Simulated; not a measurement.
# O6WBa2Ni, a composed functional: a self-consistent calculation at fixed positions

Program: an electronic-structure code (development build), plane waves with its own PAW datasets. The cell matches entry 1537303 of the Crystallography Open Database, at 1.044 times its volume per atom.

## Input

Lengths are in Å, energies in eV and positions fractional. Keys for the starting density, mixing and convergence are left out.

```yaml
crystal:
  lattice:
    - [0.0, 4.091719, 4.091719]
    - [4.091719, 0.0, 4.091719]
    - [4.091719, 4.091719, 0.0]
  atoms:
    - { symbol: O, position: [0.77, 0.23, 0.23] }
    - { symbol: O, position: [0.23, 0.77, 0.23] }
    - { symbol: O, position: [0.23, 0.77, 0.77] }
    - { symbol: O, position: [0.77, 0.23, 0.77] }
    - { symbol: O, position: [0.23, 0.23, 0.77] }
    - { symbol: O, position: [0.77, 0.77, 0.23] }
    - { symbol: W, position: [0.0, 0.0, 0.0] }
    - { symbol: Ba, position: [0.25, 0.25, 0.25] }
    - { symbol: Ba, position: [0.75, 0.75, 0.75] }
    - { symbol: Ni, position: [0.5, 0.5, 0.5] }
kpoints:
  mp_grid: { grid: [4, 4, 4], shift: [0.0, 0.0, 0.0] }
magnetization:
  spin_polarized: false
scf:
  occupations: { method: fermi_dirac }
  lower_state_search: "off"
hamiltonian:
  pseudopotentials: { kind: paw }
  xc: { exchange: { pbe: 0.17, rpw86: 0.83 }, correlation: pbe }
basis:
  ecutwfc: 420
```

## Result

- Free energy: -31740.5183 eV per cell, -3174.0518 eV per atom (its zero depends on the PAW datasets)
- Energy extrapolated to zero smearing: -31740.4223 eV per cell
- Valence electrons: 88
- k-points at the start of the run: 8
- Spin: not polarised

Electrons near each atom are the smooth valence density's integral over a sphere (radii in Å: O 0.95, W 1.40, Ba 1.40, Ni 1.38). The spheres may overlap, only waves up to 11 Å⁻¹ are summed, and the values aren't ionic charges.

| Atom | Electrons |
|---|---|
| O 1 | 5.75 |
| O 2 | 5.75 |
| O 3 | 5.75 |
| O 4 | 5.75 |
| O 5 | 5.75 |
| O 6 | 5.75 |
| W 7 | 13.91 |
| Ba 8 | 7.38 |
| Ba 9 | 7.38 |
| Ni 10 | 17.20 |

Long-wave Fourier components of the smooth valence density, as its integral over the cell times exp(-iG·r), in electrons:

| h k l | d, Å | Re | Im |
|---|---|---|---|
| 0 0 1 | 4.725 | -1.44 | 0.00 |
| 0 1 0 | 4.725 | -1.44 | 0.00 |
| 1 0 0 | 4.725 | -1.44 | 0.00 |
| 1 1 1 | 4.725 | -1.44 | 0.00 |
| 0 1 1 | 4.092 | 24.5 | 0.00 |
| 1 0 1 | 4.092 | 24.5 | 0.00 |
| 1 1 0 | 4.092 | 24.5 | 0.00 |
| 0 1 -1 | 2.893 | 18.2 | 0.00 |
| 1 0 -1 | 2.893 | 18.2 | 0.00 |
| 1 1 2 | 2.893 | 18.2 | 0.00 |
| 1 2 1 | 2.893 | 18.2 | 0.00 |
| 1 -1 0 | 2.893 | 18.2 | 0.00 |
| 2 1 1 | 2.893 | 18.2 | 0.00 |
| 0 1 2 | 2.467 | -7.55 | 0.00 |

This state isn't known to be the ground state.
